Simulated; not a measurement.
# Co4V2Ga2Mn2Pd2Sb2, BLYP: a self-consistent calculation at fixed positions

Program: an electronic-structure code (development build), plane waves with its own PAW datasets. The cell is a stack of two films. It was generated, and needn't be a real material.

## Input

Lengths are in Å, energies in eV and positions fractional. Keys for the starting density, mixing and convergence are left out.

```yaml
crystal:
  lattice:
    - [4.103751, 0.010745, 0.00249]
    - [2.04257, -3.557179, -0.002754]
    - [0.008848, 0.016411, 14.598441]
  atoms:
    - { symbol: Co, position: [0.469411, 0.112836, 0.073367] }
    - { symbol: Co, position: [0.826681, 0.427242, 0.284171] }
    - { symbol: Co, position: [0.165454, 0.797121, 0.184647] }
    - { symbol: Co, position: [0.472618, 0.11298, 0.393405] }
    - { symbol: V, position: [0.805411, 0.457901, 0.133066] }
    - { symbol: V, position: [0.144994, 0.777018, 0.335207] }
    - { symbol: Ga, position: [0.126981, 0.772038, 0.027487] }
    - { symbol: Ga, position: [0.481333, 0.103963, 0.232627] }
    - { symbol: Mn, position: [0.222978, 0.218202, 0.577729] }
    - { symbol: Mn, position: [0.517511, 0.548233, 0.834262] }
    - { symbol: Pd, position: [0.561676, 0.52755, 0.635698] }
    - { symbol: Pd, position: [0.896491, 0.853197, 0.899133] }
    - { symbol: Sb, position: [0.888384, 0.912269, 0.516678] }
    - { symbol: Sb, position: [0.204539, 0.23851, 0.769185] }
kpoints:
  mp_grid: { grid: [5, 5, 2], shift: [0.0, 0.0, 0.5] }
magnetization:
  spin_polarized: false
scf:
  occupations: { method: fermi_dirac }
  lower_state_search: "off"
hamiltonian:
  pseudopotentials: { kind: paw }
  xc: blyp
basis:
  ecutwfc: 420
```

## Result

- Free energy: -68746.5951 eV per cell, -4910.4711 eV per atom (its zero depends on the PAW datasets)
- Energy extrapolated to zero smearing: -68746.2819 eV per cell
- Valence electrons: 216
- k-points at the start of the run: 25
- Spin: not polarised

Electrons near each atom are the smooth valence density's integral over a sphere (radii in Å: Co 1.39, V 1.40, Ga 1.40, Mn 1.40, Pd 1.40, Sb 1.40). The spheres may overlap, only waves up to 11 Å⁻¹ are summed, and the values aren't ionic charges.

| Atom | Electrons |
|---|---|
| Co 1 | 16.91 |
| Co 2 | 17.11 |
| Co 3 | 17.36 |
| Co 4 | 16.89 |
| V 5 | 12.53 |
| V 6 | 12.51 |
| Ga 7 | 12.93 |
| Ga 8 | 12.80 |
| Mn 9 | 14.87 |
| Mn 10 | 14.74 |
| Pd 11 | 17.37 |
| Pd 12 | 17.64 |
| Sb 13 | 13.46 |
| Sb 14 | 13.30 |

Long-wave Fourier components of the smooth valence density, as its integral over the cell times exp(-iG·r), in electrons:

| h k l | d, Å | Re | Im |
|---|---|---|---|
| 0 0 1 | 14.598 | 5.26 | -25.4 |
| 0 0 2 | 7.299 | -15.6 | -9.90 |
| 0 0 3 | 4.866 | -9.95 | 15.1 |
| 0 0 4 | 3.650 | -21.2 | -30.5 |
| 1 0 0 | 3.564 | -8.22 | -11.8 |
| 0 1 0 | 3.562 | 10.0 | -0.16 |
| 1 1 0 | 3.548 | 0.81 | 12.7 |
| 1 0 1 | 3.464 | 7.38 | -4.29 |
| 0 1 -1 | 3.463 | -2.55 | 37.2 |
| 1 0 -1 | 3.461 | 5.50 | 5.78 |
| 0 1 1 | 3.459 | 1.85 | 3.05 |
| 1 1 -1 | 3.448 | 3.60 | 4.41 |
| 1 1 1 | 3.448 | 14.9 | 13.7 |
| 1 0 2 | 3.205 | -3.17 | 7.72 |

This state isn't known to be the ground state.
